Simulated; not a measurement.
# P8In8, PBE: a self-consistent calculation at fixed positions

Program: an electronic-structure code (development build), plane waves with its own PAW datasets. The cell is a slab in vacuum. It was generated, and needn't be a real material.

## Input

Lengths are in Å, energies in eV and positions fractional. Keys for the starting density, mixing and convergence are left out.

```yaml
crystal:
  lattice:
    - [4.125147, 0.0, 0.0]
    - [2.063317, -3.571836, 0.0]
    - [0.0, 0.0, 42.06902325]
  atoms:
    - { symbol: P, position: [0.539105, 0.582333, 0.2020489] }
    - { symbol: P, position: [0.974957, 0.911512, 0.28034806] }
    - { symbol: P, position: [0.183518, 0.330581, 0.3606638] }
    - { symbol: P, position: [0.553042, 0.619341, 0.44312962] }
    - { symbol: P, position: [0.896173, 0.920944, 0.52845894] }
    - { symbol: P, position: [0.258876, 0.272664, 0.59902353] }
    - { symbol: P, position: [0.569553, 0.598055, 0.68126738] }
    - { symbol: P, position: [0.00156, 0.840067, 0.76188617] }
    - { symbol: In, position: [0.31639, 0.24063, 0.24118538] }
    - { symbol: In, position: [0.565952, 0.6056, 0.3250207] }
    - { symbol: In, position: [0.895141, 0.941277, 0.39770343] }
    - { symbol: In, position: [0.245845, 0.262743, 0.48768841] }
    - { symbol: In, position: [0.562003, 0.598738, 0.56393577] }
    - { symbol: In, position: [0.880057, 0.867997, 0.64401561] }
    - { symbol: In, position: [0.262145, 0.239787, 0.72679678] }
    - { symbol: In, position: [0.56941, 0.567225, 0.7979511] }
kpoints:
  mp_grid: { grid: [5, 5, 1], shift: [0.0, 0.0, 0.0] }
magnetization:
  spin_polarized: false
scf:
  occupations: { method: cold, width: 0.0631 }
  lower_state_search: "off"
hamiltonian:
  pseudopotentials: { kind: paw }
  xc: pbe
efield:
  axis: 3
  dipole_correction: true
basis:
  ecutwfc: 420
```

## Result

- Free energy: -50824.2132 eV per cell, -3176.5133 eV per atom (its zero depends on the PAW datasets)
- Energy extrapolated to zero smearing: -50824.2143 eV per cell
- Valence electrons: 144
- k-points at the start of the run: 13
- Spin: not polarised

Electrons near each atom are the smooth valence density's integral over a sphere (radii in Å: P 1.39, In 1.40). The spheres may overlap, only waves up to 11 Å⁻¹ are summed, and the values aren't ionic charges.

| Atom | Electrons |
|---|---|
| P 1 | 3.97 |
| P 2 | 4.16 |
| P 3 | 4.35 |
| P 4 | 4.08 |
| P 5 | 4.27 |
| P 6 | 4.25 |
| P 7 | 4.22 |
| P 8 | 4.43 |
| In 9 | 11.31 |
| In 10 | 11.30 |
| In 11 | 11.27 |
| In 12 | 11.23 |
| In 13 | 11.35 |
| In 14 | 11.29 |
| In 15 | 11.30 |
| In 16 | 11.36 |

Long-wave Fourier components of the smooth valence density, as its integral over the cell times exp(-iG·r), in electrons:

| h k l | d, Å | Re | Im |
|---|---|---|---|
| 0 0 1 | 42.069 | -64.4 | 5.27 |
| 0 0 2 | 21.035 | -28.6 | 2.82 |
| 0 0 3 | 14.023 | 6.43 | -1.08 |
| 0 0 4 | 10.517 | 17.6 | -8.49 |
| 0 0 5 | 8.414 | 9.66 | 4.33 |
| 0 0 6 | 7.011 | -6.57 | -1.22 |
| 0 0 7 | 6.010 | -15.2 | 6.18 |
| 0 0 8 | 5.259 | 3.60 | 0.96 |
| 0 0 9 | 4.674 | 6.89 | -5.75 |
| 0 0 10 | 4.207 | 1.60 | -5.80 |
| 0 0 11 | 3.825 | -3.24 | -5.10 |
| 1 1 0 | 3.573 | -3.21 | -1.11 |
| 1 0 0 | 3.572 | -13.5 | -3.96 |
| 0 1 0 | 3.572 | -9.31 | 1.79 |

This state isn't known to be the ground state.
